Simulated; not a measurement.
# Sr4O8Pb2, PBE: a self-consistent calculation at fixed positions

Program: an electronic-structure code (development build), plane waves with its own PAW datasets. The cell matches entry 1528937 of the Crystallography Open Database, at 1.045 times its volume per atom.

## Input

Lengths are in Å, energies in eV and positions fractional. Keys for the starting density, mixing and convergence are left out.

```yaml
crystal:
  lattice:
    - [6.245891, 0.0, 0.0]
    - [0.0, 10.208556, 0.0]
    - [0.0, 0.0, 3.549655]
  atoms:
    - { symbol: Sr, position: [0.077, 0.319, 0.5] }
    - { symbol: Sr, position: [0.923, 0.681, 0.5] }
    - { symbol: Sr, position: [0.577, 0.181, 0.5] }
    - { symbol: Sr, position: [0.423, 0.819, 0.5] }
    - { symbol: O, position: [0.36, 0.31, 0.0] }
    - { symbol: O, position: [0.64, 0.69, 0.0] }
    - { symbol: O, position: [0.86, 0.19, 0.0] }
    - { symbol: O, position: [0.14, 0.81, 0.0] }
    - { symbol: O, position: [0.22, 0.05, 0.5] }
    - { symbol: O, position: [0.78, 0.95, 0.5] }
    - { symbol: O, position: [0.72, 0.45, 0.5] }
    - { symbol: O, position: [0.28, 0.55, 0.5] }
    - { symbol: Pb, position: [0.0, 0.0, 0.0] }
    - { symbol: Pb, position: [0.5, 0.5, 0.0] }
kpoints:
  mp_grid: { grid: [3, 2, 5], shift: [0.5, 0.5, 0.5] }
magnetization:
  spin_polarized: false
scf:
  occupations: { method: fermi_dirac }
  lower_state_search: "off"
hamiltonian:
  pseudopotentials: { kind: paw }
  xc: pbe
basis:
  ecutwfc: 420
```

## Result

- Free energy: -42538.0212 eV per cell, -3038.4301 eV per atom (its zero depends on the PAW datasets)
- Energy extrapolated to zero smearing: -42538.0211 eV per cell
- Valence electrons: 116
- k-points at the start of the run: 6
- Spin: not polarised

Electrons near each atom are the smooth valence density's integral over a sphere (radii in Å: Sr 1.40, O 0.95, Pb 1.40). The spheres may overlap, only waves up to 11 Å⁻¹ are summed, and the values aren't ionic charges.

| Atom | Electrons |
|---|---|
| Sr 1 | 8.11 |
| Sr 2 | 8.11 |
| Sr 3 | 8.11 |
| Sr 4 | 8.11 |
| O 5 | 5.65 |
| O 6 | 5.65 |
| O 7 | 5.65 |
| O 8 | 5.65 |
| O 9 | 5.59 |
| O 10 | 5.59 |
| O 11 | 5.59 |
| O 12 | 5.59 |
| Pb 13 | 12.09 |
| Pb 14 | 12.09 |

Long-wave Fourier components of the smooth valence density, as its integral over the cell times exp(-iG·r), in electrons:

| h k l | d, Å | Re | Im |
|---|---|---|---|
| 1 1 0 | 5.328 | 20.3 | 0.00 |
| 1 -1 0 | 5.328 | 20.3 | 0.00 |
| 0 2 0 | 5.104 | 4.33 | 0.00 |
| 1 2 0 | 3.952 | 7.71 | 0.00 |
| 1 -2 0 | 3.952 | -7.71 | 0.00 |
| 0 0 1 | 3.550 | -5.35 | 0.00 |
| 2 0 0 | 3.123 | 5.46 | 0.00 |
| 1 3 0 | 2.988 | 22.2 | 0.00 |
| 1 -3 0 | 2.988 | 22.2 | 0.00 |
| 2 1 0 | 2.986 | 0.71 | 0.00 |
| 2 -1 0 | 2.986 | -0.71 | 0.00 |
| 1 1 1 | 2.954 | 22.7 | 0.00 |
| 1 1 -1 | 2.954 | 22.7 | 0.00 |
| 1 -1 1 | 2.954 | 22.7 | 0.00 |

This state isn't known to be the ground state.
